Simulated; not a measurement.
# Sc2Co2S4, LDA +U: a self-consistent calculation at fixed positions

Program: an electronic-structure code (development build), plane waves with its own PAW datasets. The cell is a known structure type with other elements put in, at an estimated volume. It was generated, and needn't be a real material.

## Input

Lengths are in Å, energies in eV and positions fractional. Keys for the starting density, mixing and convergence are left out.

```yaml
crystal:
  lattice:
    - [4.28093493, 0.0, 0.0]
    - [0.0, 8.36621873, 0.0]
    - [-0.03210912, 0.0, 4.27800502]
  atoms:
    - { symbol: Sc, position: [0.75, 0.1976, 0.75] }
    - { symbol: Sc, position: [0.25, 0.8024, 0.25] }
    - { symbol: Co, position: [0.75, 0.5938, 0.75] }
    - { symbol: Co, position: [0.25, 0.4062, 0.25] }
    - { symbol: S, position: [0.75, 0.849, 0.75] }
    - { symbol: S, position: [0.25, 0.151, 0.25] }
    - { symbol: S, position: [0.75, 0.5, 0.25] }
    - { symbol: S, position: [0.25, 0.5, 0.75] }
kpoints:
  mp_grid: { grid: [4, 2, 4], shift: [0.5, 0.5, 0.5] }
magnetization:
  spin_polarized: true
scf:
  occupations: { method: fermi_dirac }
hamiltonian:
  pseudopotentials: { kind: paw }
  xc: lda
  hubbard:
    projectors: all-electron-ortho-atomic
    sites:
      - { species: Co, l: d, u_eff: 5.28 }
      - { species: S, l: p, u_eff: 0.0 }
    v: [{ species: [Co, S], l: [d, p], v: 1.46, r_cut: 2.562 }]
total_charge: -2
basis:
  ecutwfc: 420
```

## Result

- Free energy: -17762.5260 eV per cell, -2220.3157 eV per atom (its zero depends on the PAW datasets)
- Energy extrapolated to zero smearing: -17762.4094 eV per cell
- Valence electrons: 82
- k-points at the start of the run: 8
- Spin: collinear
- Total spin moment of the cell: about 2.0 μB

Electrons near each atom are the smooth valence density's integral over a sphere (radii in Å: Sc 1.40, Co 1.39, S 1.32). The spheres may overlap, only waves up to 11 Å⁻¹ are summed, and the values aren't ionic charges. The spin moments are the program's own, from other spheres that don't overlap.

| Atom | Electrons | Spin moment, μB |
|---|---|---|
| Sc 1 | 9.41 | -0.21 |
| Sc 2 | 9.41 | -0.21 |
| Co 3 | 17.39 | 1.19 |
| Co 4 | 17.39 | 1.19 |
| S 5 | 5.48 | 0.01 |
| S 6 | 5.48 | 0.01 |
| S 7 | 5.66 | 0.00 |
| S 8 | 5.66 | 0.00 |

Long-wave Fourier components of the smooth valence density, as its integral over the cell times exp(-iG·r), in electrons:

| h k l | d, Å | Re | Im |
|---|---|---|---|
| 0 1 0 | 8.366 | -25.1 | 0.00 |
| 0 2 0 | 4.183 | 4.01 | 0.00 |
| 1 1 0 | 3.811 | -7.43 | 0.00 |
| 1 -1 0 | 3.811 | 7.43 | 0.00 |
| 0 1 1 | 3.809 | -7.43 | 0.00 |
| 0 1 -1 | 3.809 | 7.43 | 0.00 |
| 1 0 -1 | 3.037 | 38.2 | 0.00 |
| 1 0 1 | 3.015 | -38.1 | 0.00 |
| 1 2 0 | 2.992 | 26.2 | 0.00 |
| 1 -2 0 | 2.992 | -26.2 | 0.00 |
| 0 2 1 | 2.991 | 26.2 | 0.00 |
| 0 2 -1 | 2.991 | -26.2 | 0.00 |
| 1 1 -1 | 2.855 | -9.00 | 0.00 |
| 1 -1 -1 | 2.855 | -9.00 | 0.00 |

This state isn't known to be the ground state.
